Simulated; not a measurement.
# Na2Ge2Al2, a composed functional: a self-consistent calculation at fixed positions

Program: an electronic-structure code (development build), plane waves with its own PAW datasets. The cell is a slab in vacuum. It was generated, and needn't be a real material.

## Input

Lengths are in Å, energies in eV and positions fractional. Keys for the starting density, mixing and convergence are left out.

```yaml
crystal:
  lattice:
    - [4.064591, 0.0, 0.0]
    - [0.071521, 7.313057, 0.0]
    - [0.0, 0.0, 19.13451946]
  atoms:
    - { symbol: Na, position: [0.22536, 0.609723, 0.54795688] }
    - { symbol: Na, position: [0.738135, 0.38492, 0.45439725] }
    - { symbol: Ge, position: [0.234162, 0.233092, 0.5555196] }
    - { symbol: Ge, position: [0.785919, 0.791169, 0.44816989] }
    - { symbol: Al, position: [0.28635, 0.988599, 0.44422333] }
    - { symbol: Al, position: [0.76378, 0.003419, 0.55577667] }
kpoints:
  mp_grid: { grid: [5, 3, 1], shift: [0.0, 0.5, 0.0] }
magnetization:
  spin_polarized: false
scf:
  occupations: { method: gaussian, width: 0.0166 }
  lower_state_search: "off"
hamiltonian:
  pseudopotentials: { kind: paw }
  xc: { exchange: r2scan, correlation: pbesol }
efield:
  axis: 3
  dipole_correction: true
basis:
  ecutwfc: 500
```

## Result

- Free energy: -12680.9647 eV per cell, -2113.4941 eV per atom (its zero depends on the PAW datasets)
- Energy extrapolated to zero smearing: -12680.9638 eV per cell
- Valence electrons: 52
- k-points at the start of the run: 8
- Spin: not polarised

Electrons near each atom are the smooth valence density's integral over a sphere (radii in Å: Na 1.40, Ge 1.40, Al 1.40). The spheres may overlap, only waves up to 11 Å⁻¹ are summed, and the values aren't ionic charges.

| Atom | Electrons |
|---|---|
| Na 1 | 8.26 |
| Na 2 | 8.24 |
| Ge 3 | 12.88 |
| Ge 4 | 13.02 |
| Al 5 | 1.96 |
| Al 6 | 1.93 |

Long-wave Fourier components of the smooth valence density, as its integral over the cell times exp(-iG·r), in electrons:

| h k l | d, Å | Re | Im |
|---|---|---|---|
| 0 0 1 | 19.134 | -48.6 | 0.43 |
| 0 0 2 | 9.567 | 39.2 | -0.69 |
| 0 1 0 | 7.313 | -3.38 | -0.47 |
| 0 1 1 | 6.831 | 9.03 | -0.36 |
| 0 1 -1 | 6.831 | -2.04 | 1.09 |
| 0 0 3 | 6.378 | -26.1 | 0.67 |
| 0 1 2 | 5.810 | -13.6 | 1.24 |
| 0 1 -2 | 5.810 | 6.25 | -1.43 |
| 0 1 3 | 4.807 | 16.0 | -2.00 |
| 0 1 -3 | 4.807 | -8.84 | 1.47 |
| 0 0 4 | 4.784 | 11.9 | -0.37 |
| 1 0 0 | 4.064 | 4.09 | -0.12 |
| 0 1 4 | 4.003 | -15.6 | 2.49 |
| 0 1 -4 | 4.003 | 9.86 | -1.28 |

This state isn't known to be the ground state.
